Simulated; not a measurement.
# Tb3Sb, r2SCAN: a self-consistent calculation at fixed positions

Program: an electronic-structure code (development build), plane waves with its own PAW datasets. The cell is a known structure type with other elements put in, at an estimated volume. It was generated, and needn't be a real material.

## Input

Lengths are in Å, energies in eV and positions fractional. Keys for the starting density, mixing and convergence are left out.

```yaml
crystal:
  lattice:
    - [5.480367, 0.0, 0.0]
    - [0.0, 5.480367, 0.0]
    - [0.0, 0.0, 5.480367]
  atoms:
    - { symbol: Tb, position: [0.0, 0.5, 0.5] }
    - { symbol: Tb, position: [0.5, 0.0, 0.5] }
    - { symbol: Tb, position: [0.5, 0.5, 0.0] }
    - { symbol: Sb, position: [0.0, 0.0, 0.0] }
kpoints:
  mp_grid: { grid: [4, 4, 4], shift: [0.0, 0.0, 0.0] }
magnetization:
  spin_polarized: false
scf:
  occupations: { method: fermi_dirac }
  lower_state_search: standard
hamiltonian:
  pseudopotentials: { kind: paw }
  xc: r2scan
basis:
  ecutwfc: 500
```

## Result

- Free energy: -36354.0013 eV per cell, -9088.5003 eV per atom (its zero depends on the PAW datasets)
- Energy extrapolated to zero smearing: -36353.6713 eV per cell
- Valence electrons: 72
- k-points at the start of the run: 36 (the crystal's symmetry wasn't imposed)
- Spin: not polarised

Electrons near each atom are the smooth valence density's integral over a sphere (radii in Å: Tb 1.40, Sb 1.40). The spheres may overlap, only waves up to 11 Å⁻¹ are summed, and the values aren't ionic charges.

| Atom | Electrons |
|---|---|
| Tb 1 | 16.70 |
| Tb 2 | 16.70 |
| Tb 3 | 16.70 |
| Sb 4 | 12.95 |

Long-wave Fourier components of the smooth valence density, as its integral over the cell times exp(-iG·r), in electrons:

| h k l | d, Å | Re | Im |
|---|---|---|---|
| 0 0 1 | 5.480 | -3.30 | 0.00 |
| 0 1 0 | 5.480 | -3.30 | 0.00 |
| 1 0 0 | 5.480 | -3.30 | 0.00 |
| 0 1 1 | 3.875 | -2.77 | 0.00 |
| 0 1 -1 | 3.875 | -2.76 | 0.00 |
| 1 0 1 | 3.875 | -2.77 | 0.00 |
| 1 0 -1 | 3.875 | -2.76 | 0.00 |
| 1 1 0 | 3.875 | -2.77 | 0.00 |
| 1 -1 0 | 3.875 | -2.76 | 0.00 |
| 1 1 1 | 3.164 | 45.3 | 0.00 |
| 1 1 -1 | 3.164 | 45.3 | 0.00 |
| 1 -1 1 | 3.164 | 45.3 | 0.00 |
| 1 -1 -1 | 3.164 | 45.3 | 0.00 |
| 0 0 2 | 2.740 | 40.7 | 0.00 |

This state isn't known to be the ground state.
